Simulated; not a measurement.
# C2ONH4, r2SCAN50: a self-consistent calculation at fixed positions

Program: an electronic-structure code (development build), plane waves with its own PAW datasets. The system is an isolated atom, molecule or cluster in a periodic box.

## Input

Lengths are in Å, energies in eV and positions fractional. Keys for the starting density, mixing and convergence are left out.

```yaml
crystal:
  lattice:
    - [13.271252, 0.0, 0.0]
    - [0.0, 12.119975, 0.0]
    - [0.0, 0.0, 12.82569]
  atoms:
    - { symbol: C, position: [0.47050775, 0.452246386, 0.549216483], spin: 1.0 }
    - { symbol: O, position: [0.418553622, 0.383731132, 0.482248889] }
    - { symbol: C, position: [0.553194539, 0.507890968, 0.502925145] }
    - { symbol: "N", position: [0.532855291, 0.57999253, 0.421808378] }
    - { symbol: H, position: [0.507197697, 0.399337675, 0.614101173] }
    - { symbol: H, position: [0.370375735, 0.436302921, 0.448814558] }
    - { symbol: H, position: [0.629624265, 0.504943674, 0.532312213] }
    - { symbol: H, position: [0.590015595, 0.616268868, 0.385898827] }
kpoints:
  mp_grid: { grid: [1, 1, 1], shift: [0, 0, 0] }
magnetization:
  spin_polarized: true
scf:
  occupations: { method: fermi_dirac }
hamiltonian:
  pseudopotentials: { kind: paw }
  xc: r2scan50
basis:
  ecutwfc: 500
```

## Result

- Free energy: -1515.0810 eV per cell, -189.3851 eV per atom (its zero depends on the PAW datasets)
- Valence electrons: 23
- k-points at the start of the run: 1
- Spin: collinear
- Total spin moment of the cell: about 1.0 μB

Electrons near each atom are the smooth valence density's integral over a sphere (radii in Å: C 1.06, O 0.95, N 1.02, H 0.66). The spheres may overlap, only waves up to 11 Å⁻¹ are summed, and the values aren't ionic charges. The spin moments are the program's own, from other spheres that don't overlap.

| Atom | Electrons | Spin moment, μB |
|---|---|---|
| C 1 | 4.61 | 0.19 |
| O 2 | 6.00 | 0.03 |
| C 3 | 4.67 | -0.08 |
| N 4 | 5.21 | 0.14 |
| H 5 | 0.81 | 0.00 |
| H 6 | 0.97 | 0.01 |
| H 7 | 0.89 | 0.01 |
| H 8 | 1.02 | -0.01 |

Long-wave Fourier components of the smooth valence density, as its integral over the cell times exp(-iG·r), in electrons:

| h k l | d, Å | Re | Im |
|---|---|---|---|
| 1 0 0 | 13.271 | -20.6 | -0.89 |
| 0 0 1 | 12.826 | -21.1 | -1.87 |
| 0 1 0 | 12.120 | -19.5 | -2.82 |
| 1 0 1 | 9.223 | 19.2 | 2.67 |
| 1 0 -1 | 9.223 | 18.6 | -0.61 |
| 1 1 0 | 8.950 | 14.3 | 2.54 |
| 1 -1 0 | 8.950 | 20.7 | -2.03 |
| 0 1 1 | 8.809 | 19.5 | 4.33 |
| 0 1 -1 | 8.809 | 16.2 | 1.60 |
| 1 1 1 | 7.339 | -14.9 | -3.41 |
| 1 1 -1 | 7.339 | -11.2 | -2.19 |
| 1 -1 1 | 7.339 | -17.7 | 0.23 |
| 1 -1 -1 | 7.339 | -20.3 | 3.85 |
| 2 0 0 | 6.636 | 14.7 | 1.34 |

This state isn't known to be the ground state.
